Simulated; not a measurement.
# As4Lu2, r2SCAN: a self-consistent calculation at fixed positions

Program: an electronic-structure code (development build), plane waves with its own PAW datasets. The cell is a known structure type with other elements put in, then strained and with its atoms displaced. It was generated, and needn't be a real material.

## Input

Lengths are in Å, energies in eV and positions fractional. Keys for the starting density, mixing and convergence are left out.

```yaml
crystal:
  lattice:
    - [3.910368, -0.041484, -0.019172]
    - [-0.041484, 3.886537, -0.06987]
    - [-0.039353, -0.143415, 7.958415]
  atoms:
    - { symbol: As, position: [0.451647, 0.019749, 0.655362] }
    - { symbol: As, position: [0.997653, 0.538235, 0.379536] }
    - { symbol: Lu, position: [0.481478, 0.005431, 0.290036] }
    - { symbol: Lu, position: [0.99569, 0.516729, 0.73194] }
    - { symbol: As, position: [0.012713, 0.028768, 0.997757] }
    - { symbol: As, position: [0.493658, 0.469009, 0.021849] }
kpoints:
  mp_grid: { grid: [5, 5, 3], shift: [0.0, 0.0, 0.5] }
magnetization:
  spin_polarized: false
scf:
  occupations: { method: fermi_dirac }
  lower_state_search: "off"
hamiltonian:
  pseudopotentials: { kind: paw }
  xc: r2scan
basis:
  ecutwfc: 500
```

## Result

- Free energy: -48950.6289 eV per cell, -8158.4382 eV per atom (its zero depends on the PAW datasets)
- Energy extrapolated to zero smearing: -48950.5718 eV per cell
- Valence electrons: 110
- k-points at the start of the run: 38
- Spin: not polarised

Electrons near each atom are the smooth valence density's integral over a sphere (radii in Å: As 1.40, Lu 1.40). The spheres may overlap, only waves up to 11 Å⁻¹ are summed, and the values aren't ionic charges.

| Atom | Electrons |
|---|---|
| As 1 | 14.19 |
| As 2 | 14.19 |
| Lu 3 | 22.95 |
| Lu 4 | 23.01 |
| As 5 | 14.14 |
| As 6 | 14.13 |

Long-wave Fourier components of the smooth valence density, as its integral over the cell times exp(-iG·r), in electrons:

| h k l | d, Å | Re | Im |
|---|---|---|---|
| 0 0 1 | 7.954 | 1.28 | 0.86 |
| 0 0 2 | 3.977 | -17.4 | 3.06 |
| 1 0 0 | 3.909 | 0.68 | -6.50 |
| 0 1 0 | 3.884 | 0.33 | -1.58 |
| 0 1 -1 | 3.541 | -0.86 | 13.1 |
| 1 0 -1 | 3.523 | 0.21 | -20.9 |
| 1 0 1 | 3.494 | 0.64 | 22.6 |
| 0 1 1 | 3.441 | -0.60 | -23.4 |
| 0 1 -2 | 2.830 | 1.05 | -0.35 |
| 1 0 -2 | 2.803 | 4.50 | -8.23 |
| 1 -1 0 | 2.786 | -31.4 | -11.5 |
| 1 0 2 | 2.774 | 0.69 | 10.6 |
| 0 1 2 | 2.730 | -5.32 | -7.77 |
| 1 1 0 | 2.726 | -32.3 | 0.12 |

This state isn't known to be the ground state.
